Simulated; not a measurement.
# Cd2Ta2As2, PBE: a self-consistent calculation at fixed positions

Program: an electronic-structure code (development build), plane waves with its own PAW datasets. The cell is a known structure type with other elements put in, at an estimated volume. It was generated, and needn't be a real material.

## Input

Lengths are in Å, energies in eV and positions fractional. Keys for the starting density, mixing and convergence are left out.

```yaml
crystal:
  lattice:
    - [4.027142, 0.0, 0.0]
    - [0.0, 4.027142, 0.0]
    - [0.0, 0.0, 7.014499]
  atoms:
    - { symbol: Cd, position: [0.0, 0.5, 0.351] }
    - { symbol: Cd, position: [0.5, 0.0, 0.649] }
    - { symbol: Ta, position: [0.0, 0.0, 0.0] }
    - { symbol: Ta, position: [0.5, 0.5, 0.0] }
    - { symbol: As, position: [0.0, 0.5, 0.727] }
    - { symbol: As, position: [0.5, 0.0, 0.273] }
kpoints:
  mp_grid: { grid: [5, 5, 3], shift: [0.5, 0.5, 0.0] }
magnetization:
  spin_polarized: false
scf:
  occupations: { method: methfessel_paxton, width: 0.0367 }
  lower_state_search: "off"
hamiltonian:
  pseudopotentials: { kind: paw }
  xc: pbe
basis:
  ecutwfc: 420
```

## Result

- Free energy: -46085.7765 eV per cell, -7680.9628 eV per atom (its zero depends on the PAW datasets)
- Energy extrapolated to zero smearing: -46085.7761 eV per cell
- Valence electrons: 96
- k-points at the start of the run: 12
- Spin: not polarised

Electrons near each atom are the smooth valence density's integral over a sphere (radii in Å: Cd 1.40, Ta 1.40, As 1.40). The spheres may overlap, only waves up to 11 Å⁻¹ are summed, and the values aren't ionic charges.

| Atom | Electrons |
|---|---|
| Cd 1 | 18.82 |
| Cd 2 | 18.82 |
| Ta 3 | 11.29 |
| Ta 4 | 11.29 |
| As 5 | 14.26 |
| As 6 | 14.26 |

Long-wave Fourier components of the smooth valence density, as its integral over the cell times exp(-iG·r), in electrons:

| h k l | d, Å | Re | Im |
|---|---|---|---|
| 0 0 1 | 7.014 | -3.10 | 0.00 |
| 0 0 2 | 3.507 | -14.3 | 0.00 |
| 0 1 1 | 3.493 | 0.00 | 1.96 |
| 0 1 -1 | 3.493 | 0.00 | -1.96 |
| 1 0 1 | 3.493 | 0.00 | -1.96 |
| 1 0 -1 | 3.493 | 0.00 | 1.96 |
| 1 1 0 | 2.848 | -33.2 | 0.00 |
| 1 -1 0 | 2.848 | -33.2 | 0.00 |
| 0 1 2 | 2.645 | 0.00 | -18.1 |
| 0 1 -2 | 2.645 | 0.00 | 18.1 |
| 1 0 2 | 2.645 | 0.00 | 18.1 |
| 1 0 -2 | 2.645 | 0.00 | -18.1 |
| 1 1 1 | 2.639 | 28.2 | 0.00 |
| 1 1 -1 | 2.639 | 28.2 | 0.00 |

This state isn't known to be the ground state.
